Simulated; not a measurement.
# O2, a composed functional: a self-consistent calculation at fixed positions

Program: an electronic-structure code (development build), plane waves with its own PAW datasets. The system is an isolated atom, molecule or cluster in a periodic box.

## Input

Lengths are in Å, energies in eV and positions fractional. Keys for the starting density, mixing and convergence are left out.

```yaml
crystal:
  lattice:
    - [9.741951, 0.0, 0.0]
    - [0.0, 9.731585, 0.0]
    - [0.0, 0.0, 10.813655]
  atoms:
    - { symbol: O, position: [0.307255, 0.908635, 0.139458] }
    - { symbol: O, position: [0.267385, 0.986943, 0.229649] }
kpoints:
  mp_grid: { grid: [1, 1, 1], shift: [0.0, 0.0, 0.0] }
magnetization:
  spin_polarized: false
scf:
  occupations: { method: fermi_dirac }
  lower_state_search: "off"
hamiltonian:
  pseudopotentials: { kind: paw }
  xc: { exchange: r2scan, correlation: pbe }
basis:
  ecutwfc: 500
```

## Result

- Free energy: -1130.1131 eV per cell, -565.0566 eV per atom (its zero depends on the PAW datasets)
- Energy extrapolated to zero smearing: -1129.9745 eV per cell
- Valence electrons: 12
- k-points at the start of the run: 1
- Spin: not polarised

Electrons near each atom are the smooth valence density's integral over a sphere (radii in Å: O 0.95). The spheres may overlap, only waves up to 11 Å⁻¹ are summed, and the values aren't ionic charges.

| Atom | Electrons |
|---|---|
| O 1 | 5.66 |
| O 2 | 5.66 |

Long-wave Fourier components of the smooth valence density, as its integral over the cell times exp(-iG·r), in electrons:

| h k l | d, Å | Re | Im |
|---|---|---|---|
| 0 0 1 | 10.814 | 4.47 | -10.3 |
| 1 0 0 | 9.742 | -2.67 | -11.2 |
| 0 1 0 | 9.732 | 10.6 | 3.62 |
| 1 0 1 | 7.238 | -10.9 | -1.95 |
| 1 0 -1 | 7.238 | 8.24 | -6.21 |
| 0 1 1 | 7.234 | 6.53 | -7.16 |
| 0 1 -1 | 7.234 | 0.93 | 11.2 |
| 1 1 0 | 6.885 | 1.04 | -11.0 |
| 1 -1 0 | 6.885 | -5.55 | -8.81 |
| 1 1 1 | 5.808 | -8.74 | -4.83 |
| 1 1 -1 | 5.808 | 10.2 | -3.35 |
| 1 -1 1 | 5.808 | -10.7 | 1.63 |
| 1 -1 -1 | 5.808 | 4.83 | -7.11 |
| 0 0 2 | 5.407 | -6.13 | -6.61 |

This state isn't known to be the ground state.
